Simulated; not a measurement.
# B2, a composed functional: a self-consistent calculation at fixed positions

Program: an electronic-structure code (development build), plane waves with its own PAW datasets. The cell is a known structure type with other elements put in, at an estimated volume. It was generated, and needn't be a real material.

## Input

Lengths are in Å, energies in eV and positions fractional. Keys for the starting density, mixing and convergence are left out.

```yaml
crystal:
  lattice:
    - [1.186727, 2.05547, 0.0]
    - [-1.186727, 2.05547, 0.0]
    - [0.0, 0.0, 3.85376]
  atoms:
    - { symbol: B, position: [0.33333, 0.33334, 0.25] }
    - { symbol: B, position: [0.66666, 0.66667, 0.75] }
kpoints:
  mp_grid: { grid: [9, 9, 5], shift: [0.0, 0.0, 0.0] }
magnetization:
  spin_polarized: false
scf:
  occupations: { method: gaussian, width: 0.016 }
  lower_state_search: "off"
hamiltonian:
  pseudopotentials: { kind: paw }
  xc:
    exchange: { pbe: { weight: 1.0, kappa: 1.236, mu: 0.1929 } }
    correlation: { pbe: { weight: 1.0, beta: 0.0471 } }
basis:
  ecutwfc: 420
```

## Result

- Free energy: -307.7797 eV per cell, -153.8899 eV per atom (its zero depends on the PAW datasets)
- Energy extrapolated to zero smearing: -307.7795 eV per cell
- Valence electrons: 6
- k-points at the start of the run: 36
- Spin: not polarised

Electrons near each atom are the smooth valence density's integral over a sphere (radii in Å: B 1.15). The spheres may overlap, only waves up to 11 Å⁻¹ are summed, and the values aren't ionic charges.

| Atom | Electrons |
|---|---|
| B 1 | 2.32 |
| B 2 | 2.32 |

Long-wave Fourier components of the smooth valence density, as its integral over the cell times exp(-iG·r), in electrons:

| h k l | d, Å | Re | Im |
|---|---|---|---|
| 0 1 0 | 2.055 | -0.42 | 0.00 |
| 1 0 0 | 2.055 | -0.42 | 0.00 |
| 1 1 0 | 2.055 | -0.42 | 0.00 |
| 0 0 2 | 1.927 | -0.61 | 0.00 |
| 0 1 1 | 1.814 | -0.36 | 0.00 |
| 0 1 -1 | 1.814 | 0.36 | 0.00 |
| 1 0 1 | 1.814 | -0.36 | 0.00 |
| 1 0 -1 | 1.814 | 0.36 | 0.00 |
| 1 1 1 | 1.814 | 0.36 | 0.00 |
| 1 1 -1 | 1.814 | -0.36 | 0.00 |
| 1 2 0 | 1.187 | -0.07 | 0.00 |
| 1 -1 0 | 1.187 | -0.07 | 0.00 |
| 2 1 0 | 1.187 | -0.07 | 0.00 |
| 0 1 3 | 1.089 | -0.07 | 0.00 |

This state isn't known to be the ground state.
